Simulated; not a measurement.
# Ge2Ni2Ti2, a composed functional: a self-consistent calculation at fixed positions

Program: an electronic-structure code (development build), plane waves with its own PAW datasets. The cell is a known structure type with other elements put in, at an estimated volume. It was generated, and needn't be a real material.

## Input

Lengths are in Å, energies in eV and positions fractional. Keys for the starting density, mixing and convergence are left out.

```yaml
crystal:
  lattice:
    - [4.1915617, 0.0, 0.0]
    - [-2.09578085, 3.63000306, 0.0]
    - [0.0, 0.0, 5.27018148]
  atoms:
    - { symbol: Ge, position: [0.3333, 0.6667, 0.75] }
    - { symbol: Ge, position: [0.6666, 0.3333, 0.25] }
    - { symbol: Ni, position: [0.3333, 0.6667, 0.25] }
    - { symbol: Ni, position: [0.6666, 0.3333, 0.75] }
    - { symbol: Ti, position: [0.0, 0.0, 0.0] }
    - { symbol: Ti, position: [0.0, 0.0, 0.5] }
kpoints:
  mp_grid: { grid: [3, 3, 2], shift: [0, 0, 0] }
magnetization:
  spin_polarized: false
scf:
  occupations: { method: fermi_dirac }
hamiltonian:
  pseudopotentials: { kind: paw }
  xc: { preset: r2scan0, exx: 0.371 }
basis:
  ecutwfc: 500
```

## Result

The hybrid ran on the mesh above. Its free energy and density were then corrected to a 5×5×4 mesh, by adding the change that an r2SCAN run showed between the two meshes.

- Free energy: -25292.7697 eV per cell, -4215.4616 eV per atom (its zero depends on the PAW datasets)
- Valence electrons: 88
- k-points at the start of the run: 8
- Spin: not polarised

Electrons near each atom are the smooth valence density's integral over a sphere (radii in Å: Ge 1.40, Ni 1.38, Ti 1.40). The spheres may overlap, only waves up to 11 Å⁻¹ are summed, and the values aren't ionic charges.

| Atom | Electrons |
|---|---|
| Ge 1 | 13.35 |
| Ge 2 | 13.35 |
| Ni 3 | 18.13 |
| Ni 4 | 18.13 |
| Ti 5 | 10.99 |
| Ti 6 | 10.99 |

Long-wave Fourier components of the smooth valence density, as the integral over the cell of the density times exp(-iG·r), in electrons:

| h k l | d, Å | Re | Im |
|---|---|---|---|
| 0 1 0 | 3.630 | -8.88 | 0.00 |
| 1 0 0 | 3.630 | -8.89 | -0.01 |
| 1 -1 0 | 3.630 | -8.89 | -0.01 |
| 0 1 1 | 2.990 | 7.04 | 0.00 |
| 0 1 -1 | 2.990 | -7.04 | 0.00 |
| 1 0 1 | 2.990 | -7.03 | 0.00 |
| 1 0 -1 | 2.990 | 7.03 | 0.00 |
| 1 -1 1 | 2.990 | 7.03 | 0.00 |
| 1 -1 -1 | 2.990 | -7.03 | 0.00 |
| 0 0 2 | 2.635 | -31.1 | 0.00 |
| 0 1 2 | 2.132 | 28.7 | 0.00 |
| 0 1 -2 | 2.132 | 28.7 | 0.00 |
| 1 0 2 | 2.132 | 28.7 | 0.01 |
| 1 0 -2 | 2.132 | 28.7 | 0.01 |

This state isn't known to be the ground state. Spin polarisation was switched off, and a magnetic state may lie much lower.
